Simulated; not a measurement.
# Hg2Ag2Se2, r2SCAN: a self-consistent calculation at fixed positions

Program: an electronic-structure code (development build), plane waves with its own PAW datasets. The cell is a known structure type with other elements put in, at an estimated volume. It was generated, and needn't be a real material.

## Input

Lengths are in Å, energies in eV and positions fractional. Keys for the starting density, mixing and convergence are left out.

```yaml
crystal:
  lattice:
    - [4.342764, 0.0, 0.0]
    - [0.0, 4.305737, 0.0]
    - [0.0, 0.0, 6.675479]
  atoms:
    - { symbol: Hg, position: [0.25, 0.75, 0.105] }
    - { symbol: Hg, position: [0.75, 0.25, 0.895] }
    - { symbol: Ag, position: [0.25, 0.25, 0.449] }
    - { symbol: Ag, position: [0.75, 0.75, 0.551] }
    - { symbol: Se, position: [0.25, 0.25, 0.873] }
    - { symbol: Se, position: [0.75, 0.75, 0.127] }
kpoints:
  mp_grid: { grid: [4, 4, 3], shift: [0.0, 0.5, 0.0] }
magnetization:
  spin_polarized: false
scf:
  occupations: { method: fermi_dirac }
  lower_state_search: "off"
hamiltonian:
  pseudopotentials: { kind: paw }
  xc: r2scan
basis:
  ecutwfc: 500
```

## Result

- Free energy: -53811.8109 eV per cell, -8968.6351 eV per atom (its zero depends on the PAW datasets)
- Energy extrapolated to zero smearing: -53811.7799 eV per cell
- Valence electrons: 110
- k-points at the start of the run: 12
- Spin: not polarised

Electrons near each atom are the smooth valence density's integral over a sphere (radii in Å: Hg 1.40, Ag 1.40, Se 1.40). The spheres may overlap, only waves up to 11 Å⁻¹ are summed, and the values aren't ionic charges.

| Atom | Electrons |
|---|---|
| Hg 1 | 19.26 |
| Hg 2 | 19.26 |
| Ag 3 | 17.91 |
| Ag 4 | 17.91 |
| Se 5 | 15.98 |
| Se 6 | 15.98 |

Long-wave Fourier components of the smooth valence density, as its integral over the cell times exp(-iG·r), in electrons:

| h k l | d, Å | Re | Im |
|---|---|---|---|
| 0 0 1 | 6.676 | 15.8 | 0.00 |
| 1 0 1 | 3.640 | -9.04 | 0.00 |
| 1 0 -1 | 3.640 | 9.04 | 0.00 |
| 0 1 1 | 3.618 | 25.8 | 0.00 |
| 0 1 -1 | 3.618 | -25.8 | 0.00 |
| 0 0 2 | 3.338 | 27.9 | 0.00 |
| 1 1 0 | 3.058 | -22.4 | 0.00 |
| 1 -1 0 | 3.058 | 22.4 | 0.00 |
| 1 1 1 | 2.780 | 26.6 | 0.00 |
| 1 1 -1 | 2.780 | 26.6 | 0.00 |
| 1 -1 1 | 2.780 | -26.6 | 0.00 |
| 1 -1 -1 | 2.780 | -26.6 | 0.00 |
| 1 0 2 | 2.646 | 12.1 | 0.00 |
| 1 0 -2 | 2.646 | -12.1 | 0.00 |

This state isn't known to be the ground state.
